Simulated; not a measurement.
# NaBiK2Cl5, PBEsol: a self-consistent calculation at fixed positions

Program: an electronic-structure code (development build), plane waves with its own PAW datasets. The cell is a crystal's, with a point defect. It was generated, and needn't be a real material.

## Input

Lengths are in Å, energies in eV and positions fractional. Keys for the starting density, mixing and convergence are left out.

```yaml
crystal:
  lattice:
    - [0.001527, 5.398015, 5.823989]
    - [5.358683, 0.226878, 5.598637]
    - [5.548665, 5.362646, 0.036896]
  atoms:
    - { symbol: Na, position: [0.993151, 0.002131, 0.976841] }
    - { symbol: Bi, position: [0.508959, 0.513809, 0.466334] }
    - { symbol: K, position: [0.283458, 0.22122, 0.244912] }
    - { symbol: K, position: [0.742428, 0.765558, 0.767606] }
    - { symbol: Cl, position: [0.741722, 0.261728, 0.227673] }
    - { symbol: Cl, position: [0.264564, 0.749024, 0.266046] }
    - { symbol: Cl, position: [0.271793, 0.748091, 0.756704] }
    - { symbol: Cl, position: [0.757258, 0.244131, 0.725682] }
    - { symbol: Cl, position: [0.297806, 0.245895, 0.712281] }
kpoints:
  mp_grid: { grid: [3, 3, 3], shift: [0.5, 0.5, 0.5] }
magnetization:
  spin_polarized: false
scf:
  occupations: { method: cold, width: 0.0504 }
  lower_state_search: "off"
hamiltonian:
  pseudopotentials: { kind: paw }
  xc: pbesol
basis:
  ecutwfc: 420
```

## Result

- Free energy: -22065.0817 eV per cell, -2451.6757 eV per atom (its zero depends on the PAW datasets)
- Energy extrapolated to zero smearing: -22065.0820 eV per cell
- Valence electrons: 77
- k-points at the start of the run: 14
- Spin: not polarised

Electrons near each atom are the smooth valence density's integral over a sphere (radii in Å: Na 1.40, Bi 1.40, K 1.40, Cl 1.28). The spheres may overlap, only waves up to 11 Å⁻¹ are summed, and the values aren't ionic charges.

| Atom | Electrons |
|---|---|
| Na 1 | 8.28 |
| Bi 2 | 12.77 |
| K 3 | 7.76 |
| K 4 | 7.76 |
| Cl 5 | 6.19 |
| Cl 6 | 6.29 |
| Cl 7 | 6.17 |
| Cl 8 | 6.22 |
| Cl 9 | 6.17 |

Long-wave Fourier components of the smooth valence density, as its integral over the cell times exp(-iG·r), in electrons:

| h k l | d, Å | Re | Im |
|---|---|---|---|
| 1 1 1 | 6.415 | -6.28 | -5.39 |
| 1 0 0 | 6.395 | -9.67 | -4.56 |
| 0 0 1 | 6.350 | -5.05 | 4.65 |
| 0 1 0 | 6.061 | -2.36 | -5.04 |
| 1 1 0 | 5.685 | 23.3 | -0.83 |
| 0 1 1 | 5.448 | 11.1 | 4.37 |
| 1 0 1 | 5.260 | 11.0 | 5.16 |
| 1 0 -1 | 4.004 | 24.6 | -1.53 |
| 2 1 1 | 3.958 | 24.4 | 1.47 |
| 1 2 1 | 3.866 | 23.8 | 1.03 |
| 1 1 2 | 3.856 | 14.6 | 4.25 |
| 0 1 -1 | 3.770 | 23.4 | -2.81 |
| 1 -1 0 | 3.716 | 14.2 | -1.22 |
| 2 1 0 | 3.459 | 0.23 | 5.90 |

This state isn't known to be the ground state.
